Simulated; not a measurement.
# Ni3Ti2Ga2, a composed functional: a self-consistent calculation at fixed positions

Program: an electronic-structure code (development build), plane waves with its own PAW datasets. The cell is a crystal's, with a point defect. It was generated, and needn't be a real material.

## Input

Lengths are in Å, energies in eV and positions fractional. Keys for the starting density, mixing and convergence are left out.

```yaml
crystal:
  lattice:
    - [-2.898685, 5.9184, 2.9473]
    - [2.95581, 0.008658, 2.987108]
    - [2.951939, 2.979562, 0.01253]
  atoms:
    - { symbol: Ni, position: [0.135724, 0.390433, 0.224105] }
    - { symbol: Ni, position: [0.385159, 0.113252, 0.729363] }
    - { symbol: Ni, position: [0.876339, 0.643659, 0.738025] }
    - { symbol: Ti, position: [0.262301, 0.755951, 0.49667] }
    - { symbol: Ti, position: [0.758679, 0.243922, 0.495981] }
    - { symbol: Ga, position: [0.001756, 0.011454, 0.995896] }
    - { symbol: Ga, position: [0.491164, 0.494723, 0.999434] }
kpoints:
  mp_grid: { grid: [3, 5, 5], shift: [0.0, 0.5, 0.0] }
magnetization:
  spin_polarized: false
scf:
  occupations: { method: gaussian, width: 0.0465 }
  lower_state_search: "off"
hamiltonian:
  pseudopotentials: { kind: paw }
  xc:
    exchange: { pbe: { weight: 1.0, kappa: 1.169, mu: 0.1415 } }
    correlation: pbe
basis:
  ecutwfc: 420
```

## Result

- Free energy: -29880.4611 eV per cell, -4268.6373 eV per atom (its zero depends on the PAW datasets)
- Energy extrapolated to zero smearing: -29880.4563 eV per cell
- Valence electrons: 104
- k-points at the start of the run: 38
- Spin: not polarised

Electrons near each atom are the smooth valence density's integral over a sphere (radii in Å: Ni 1.38, Ti 1.40, Ga 1.40). The spheres may overlap, only waves up to 11 Å⁻¹ are summed, and the values aren't ionic charges.

| Atom | Electrons |
|---|---|
| Ni 1 | 17.90 |
| Ni 2 | 17.94 |
| Ni 3 | 17.88 |
| Ti 4 | 11.03 |
| Ti 5 | 10.88 |
| Ga 6 | 12.37 |
| Ga 7 | 12.33 |

Long-wave Fourier components of the smooth valence density, as its integral over the cell times exp(-iG·r), in electrons:

| h k l | d, Å | Re | Im |
|---|---|---|---|
| 1 0 0 | 6.784 | 10.3 | -12.8 |
| 0 1 0 | 3.590 | -8.70 | -8.41 |
| 1 0 1 | 3.583 | -9.09 | -11.8 |
| 0 1 1 | 3.569 | -14.4 | 11.1 |
| 1 1 1 | 3.436 | 4.77 | -13.2 |
| 1 -1 0 | 3.423 | 2.66 | -12.3 |
| 0 0 1 | 3.417 | 2.87 | 14.4 |
| 2 0 0 | 3.392 | 3.70 | 17.3 |
| 1 1 0 | 2.971 | -8.09 | 2.91 |
| 2 0 1 | 2.967 | -8.38 | -1.70 |
| 1 -1 -1 | 2.939 | -7.73 | 4.14 |
| 2 1 1 | 2.728 | 9.41 | 5.33 |
| 2 -1 0 | 2.706 | 12.1 | 11.2 |
| 1 0 -1 | 2.703 | 12.2 | 6.89 |

This state isn't known to be the ground state.
